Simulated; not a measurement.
# Gd2In2Pd4, PBE: a self-consistent calculation at fixed positions

Program: an electronic-structure code (development build), plane waves with its own PAW datasets. The cell is strained, with displaced atoms. It was generated, and needn't be a real material.

## Input

Lengths are in Å, energies in eV and positions fractional. Keys for the starting density, mixing and convergence are left out.

```yaml
crystal:
  lattice:
    - [-3.242819, 6.659774, 3.400342]
    - [3.263511, 0.076678, 3.267678]
    - [3.312919, 3.351302, 0.02727]
  atoms:
    - { symbol: Gd, position: [0.23211, 0.760433, 0.497728] }
    - { symbol: Gd, position: [0.7229, 0.220743, 0.501132] }
    - { symbol: In, position: [0.997212, 0.979404, 0.03661] }
    - { symbol: In, position: [0.473549, 0.508284, 0.058065] }
    - { symbol: Pd, position: [0.132243, 0.383184, 0.290078] }
    - { symbol: Pd, position: [0.63457, 0.875341, 0.242963] }
    - { symbol: Pd, position: [0.346227, 0.166977, 0.756583] }
    - { symbol: Pd, position: [0.879092, 0.609863, 0.775474] }
kpoints:
  mp_grid: { grid: [3, 5, 5], shift: [0.5, 0.5, 0.5] }
magnetization:
  spin_polarized: false
scf:
  occupations: { method: fermi_dirac }
  lower_state_search: "off"
hamiltonian:
  pseudopotentials: { kind: paw }
  xc: pbe
basis:
  ecutwfc: 420
```

## Result

- Free energy: -57741.6875 eV per cell, -7217.7109 eV per atom (its zero depends on the PAW datasets)
- Energy extrapolated to zero smearing: -57740.8584 eV per cell
- Valence electrons: 134
- k-points at the start of the run: 38
- Spin: not polarised

Electrons near each atom are the smooth valence density's integral over a sphere (radii in Å: Gd 1.40, In 1.40, Pd 1.40). The spheres may overlap, only waves up to 11 Å⁻¹ are summed, and the values aren't ionic charges.

| Atom | Electrons |
|---|---|
| Gd 1 | 16.20 |
| Gd 2 | 16.07 |
| In 3 | 11.70 |
| In 4 | 11.68 |
| Pd 5 | 17.49 |
| Pd 6 | 17.42 |
| Pd 7 | 17.49 |
| Pd 8 | 17.40 |

Long-wave Fourier components of the smooth valence density, as its integral over the cell times exp(-iG·r), in electrons:

| h k l | d, Å | Re | Im |
|---|---|---|---|
| 1 0 0 | 7.669 | 2.03 | -3.96 |
| 1 0 1 | 3.990 | 1.41 | 6.27 |
| 0 1 1 | 3.980 | 3.52 | 2.79 |
| 0 1 0 | 3.917 | -1.14 | -0.81 |
| 1 1 1 | 3.850 | -4.60 | -8.78 |
| 2 0 0 | 3.835 | -13.6 | -4.50 |
| 0 0 1 | 3.809 | -7.92 | -5.13 |
| 1 -1 0 | 3.733 | -2.12 | 0.29 |
| 2 0 1 | 3.320 | -10.4 | 8.47 |
| 1 1 0 | 3.286 | -11.6 | 8.77 |
| 1 -1 -1 | 3.283 | -10.6 | -0.99 |
| 2 1 1 | 3.075 | 3.92 | -3.24 |
| 1 0 -1 | 3.028 | -1.63 | -0.27 |
| 2 -1 0 | 2.984 | -5.98 | -10.6 |

This state isn't known to be the ground state.
